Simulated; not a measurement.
# Pd2SmAl3, r2SCAN: a self-consistent calculation at fixed positions

Program: an electronic-structure code (development build), plane waves with its own PAW datasets. The cell is disordered. It was generated, and needn't be a real material.

## Input

Lengths are in Å, energies in eV and positions fractional. Keys for the starting density, mixing and convergence are left out.

```yaml
crystal:
  lattice:
    - [4.760342, -0.113495, -0.003489]
    - [0.06872, 4.8926, -0.022878]
    - [-0.240529, 0.072928, 5.21661]
  atoms:
    - { symbol: Pd, position: [0.97945, 0.627452, 0.33453] }
    - { symbol: Pd, position: [0.905371, 0.781098, 0.831428] }
    - { symbol: Sm, position: [0.604208, 0.125159, 0.211619] }
    - { symbol: Al, position: [0.40786, 0.613842, 0.927381] }
    - { symbol: Al, position: [0.874567, 0.284289, 0.704047] }
    - { symbol: Al, position: [0.336819, 0.058372, 0.699268] }
kpoints:
  mp_grid: { grid: [4, 4, 4], shift: [0.0, 0.0, 0.0] }
magnetization:
  spin_polarized: false
scf:
  occupations: { method: tetrahedron }
hamiltonian:
  pseudopotentials: { kind: paw }
  xc: r2scan
basis:
  ecutwfc: 500
```

## Result

- Free energy: -23847.0475 eV per cell, -3974.5079 eV per atom (its zero depends on the PAW datasets)
- Valence electrons: 61
- k-points at the start of the run: 36
- Spin: not polarised

Electrons near each atom are the smooth valence density's integral over a sphere (radii in Å: Pd 1.40, Sm 1.40, Al 1.40). The spheres may overlap, only waves up to 11 Å⁻¹ are summed, and the values aren't ionic charges.

| Atom | Electrons |
|---|---|
| Pd 1 | 17.22 |
| Pd 2 | 17.52 |
| Sm 3 | 13.80 |
| Al 4 | 2.13 |
| Al 5 | 2.26 |
| Al 6 | 2.26 |

Long-wave Fourier components of the smooth valence density, as the integral over the cell of the density times exp(-iG·r), in electrons:

| h k l | d, Å | Re | Im |
|---|---|---|---|
| 0 0 1 | 5.217 | 3.27 | -7.91 |
| 0 1 0 | 4.893 | 0.96 | 16.0 |
| 1 0 0 | 4.756 | 16.8 | 16.6 |
| 1 0 -1 | 3.600 | -5.36 | -1.98 |
| 0 1 1 | 3.583 | -2.25 | 4.36 |
| 0 1 -1 | 3.554 | 15.9 | -2.93 |
| 1 0 1 | 3.435 | -2.52 | 9.35 |
| 1 -1 0 | 3.426 | -8.82 | -20.3 |
| 1 1 0 | 3.394 | -15.7 | 28.0 |
| 1 -1 -1 | 2.917 | 7.61 | -19.8 |
| 1 1 -1 | 2.882 | -3.10 | -1.29 |
| 1 -1 1 | 2.813 | 3.57 | 20.8 |
| 1 1 1 | 2.810 | 7.69 | 8.37 |
| 0 0 2 | 2.608 | -17.0 | 14.3 |

This state isn't known to be the ground state. Spin polarisation was switched off, and a magnetic state may lie much lower.
